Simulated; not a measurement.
# Fe2C2O6, PBE: a self-consistent calculation at fixed positions

Program: an electronic-structure code (development build), plane waves with its own PAW datasets. The cell is disordered. It was generated, and needn't be a real material.

## Input

Lengths are in Å, energies in eV and positions fractional. Keys for the starting density, mixing and convergence are left out.

```yaml
crystal:
  lattice:
    - [4.61844, 0.293279, 0.037364]
    - [0.194955, 3.52963, 0.217449]
    - [-0.444214, 0.435738, 4.514227]
  atoms:
    - { symbol: Fe, position: [0.499912, 0.285244, 0.211089] }
    - { symbol: Fe, position: [0.99437, 0.48207, 0.389286] }
    - { symbol: C, position: [0.264738, 0.915344, 0.512162] }
    - { symbol: C, position: [0.185231, 0.860377, 0.046627] }
    - { symbol: O, position: [0.665827, 0.797232, 0.020246] }
    - { symbol: O, position: [0.933672, 0.686905, 0.804853] }
    - { symbol: O, position: [0.616521, 0.655275, 0.602335] }
    - { symbol: O, position: [0.281981, 0.499387, 0.777921] }
    - { symbol: O, position: [0.523741, 0.124519, 0.71723] }
    - { symbol: O, position: [0.895589, 0.242834, 0.992933] }
kpoints:
  mp_grid: { grid: [4, 5, 4], shift: [0.0, 0.0, 0.0] }
magnetization:
  spin_polarized: false
scf:
  occupations: { method: fermi_dirac }
  lower_state_search: "off"
hamiltonian:
  pseudopotentials: { kind: paw }
  xc: pbe
basis:
  ecutwfc: 420
```

## Result

- Free energy: -12831.8519 eV per cell, -1283.1852 eV per atom (its zero depends on the PAW datasets)
- Energy extrapolated to zero smearing: -12831.6971 eV per cell
- Valence electrons: 76
- k-points at the start of the run: 42
- Spin: not polarised

Electrons near each atom are the smooth valence density's integral over a sphere (radii in Å: Fe 1.40, C 1.06, O 0.95). The spheres may overlap, only waves up to 11 Å⁻¹ are summed, and the values aren't ionic charges.

| Atom | Electrons |
|---|---|
| Fe 1 | 15.83 |
| Fe 2 | 15.94 |
| C 3 | 3.62 |
| C 4 | 3.48 |
| O 5 | 5.59 |
| O 6 | 5.63 |
| O 7 | 5.61 |
| O 8 | 5.65 |
| O 9 | 5.55 |
| O 10 | 5.55 |

Long-wave Fourier components of the smooth valence density, as its integral over the cell times exp(-iG·r), in electrons:

| h k l | d, Å | Re | Im |
|---|---|---|---|
| 1 0 0 | 4.571 | -2.87 | 3.48 |
| 0 0 1 | 4.481 | 0.45 | -4.98 |
| 0 1 0 | 3.470 | -15.2 | -5.54 |
| 1 0 -1 | 3.378 | -5.13 | 3.24 |
| 1 0 1 | 3.047 | -4.50 | 4.34 |
| 0 1 1 | 2.988 | -4.27 | 2.71 |
| 1 1 0 | 2.960 | -12.4 | 8.76 |
| 1 -1 0 | 2.602 | -7.94 | -7.78 |
| 1 1 1 | 2.556 | 10.1 | 5.03 |
| 0 1 -1 | 2.550 | 20.0 | -6.78 |
| 1 -1 -1 | 2.450 | 14.2 | -2.21 |
| 1 1 -1 | 2.392 | 5.75 | 4.24 |
| 2 0 0 | 2.285 | 18.3 | -0.46 |
| 0 0 2 | 2.240 | -5.27 | 1.94 |

This state isn't known to be the ground state.
